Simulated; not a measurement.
# C2H5, PBE: a self-consistent calculation at fixed positions

Program: an electronic-structure code (development build), plane waves with its own PAW datasets. The system is an isolated atom, molecule or cluster in a periodic box.

## Input

Lengths are in Å, energies in eV and positions fractional. Keys for the starting density, mixing and convergence are left out.

```yaml
crystal:
  lattice:
    - [9.857187, 0.0, 0.0]
    - [0.0, 10.506977, 0.0]
    - [0.0, 0.0, 10.056628]
  atoms:
    - { symbol: C, position: [0.522632464, 0.452243702, 0.456274266] }
    - { symbol: C, position: [0.416262332, 0.539225441, 0.502400599], spin: 1.0 }
    - { symbol: H, position: [0.563916907, 0.399345947, 0.532540431] }
    - { symbol: H, position: [0.470558606, 0.371814627, 0.389044872] }
    - { symbol: H, position: [0.597092777, 0.497401278, 0.397749826] }
    - { symbol: H, position: [0.448174962, 0.628185373, 0.474148128] }
    - { symbol: H, position: [0.402907223, 0.53767013, 0.610955128] }
kpoints:
  mp_grid: { grid: [1, 1, 1], shift: [0.0, 0.0, 0.0] }
magnetization:
  spin_polarized: true
scf:
  occupations: { method: gaussian, width: 0.1772 }
hamiltonian:
  pseudopotentials: { kind: paw }
  xc: pbe
basis:
  ecutwfc: 420
```

## Result

- Free energy: -579.9100 eV per cell, -82.8443 eV per atom (its zero depends on the PAW datasets)
- Energy extrapolated to zero smearing: -579.9100 eV per cell
- Valence electrons: 13
- k-points at the start of the run: 1
- Spin: collinear
- Total spin moment of the cell: about 1.0 μB

Electrons near each atom are the smooth valence density's integral over a sphere (radii in Å: C 1.06, H 0.66). The spheres may overlap, only waves up to 11 Å⁻¹ are summed, and the values aren't ionic charges. The spin moments are the program's own, from other spheres that don't overlap.

| Atom | Electrons | Spin moment, μB |
|---|---|---|
| C 1 | 4.71 | 0.00 |
| C 2 | 4.37 | 0.15 |
| H 3 | 0.95 | 0.01 |
| H 4 | 0.75 | 0.04 |
| H 5 | 0.92 | 0.01 |
| H 6 | 0.96 | 0.00 |
| H 7 | 0.86 | 0.00 |

Long-wave Fourier components of the smooth valence density, as its integral over the cell times exp(-iG·r), in electrons:

| h k l | d, Å | Re | Im |
|---|---|---|---|
| 0 1 0 | 10.507 | -11.4 | -0.55 |
| 0 0 1 | 10.057 | -11.6 | -1.53 |
| 1 0 0 | 9.857 | -11.3 | -1.55 |
| 0 1 1 | 7.265 | 9.53 | 1.63 |
| 0 1 -1 | 7.265 | 10.9 | -0.88 |
| 1 1 0 | 7.189 | 11.0 | 2.01 |
| 1 -1 0 | 7.189 | 8.82 | 0.69 |
| 1 0 1 | 7.040 | 10.7 | 2.89 |
| 1 0 -1 | 7.040 | 9.56 | -0.02 |
| 1 1 1 | 5.848 | -9.85 | -2.85 |
| 1 1 -1 | 5.848 | -9.91 | -0.65 |
| 1 -1 1 | 5.848 | -9.09 | -2.07 |
| 1 -1 -1 | 5.848 | -6.66 | 0.51 |
| 0 2 0 | 5.253 | 7.59 | 0.76 |

This state isn't known to be the ground state.
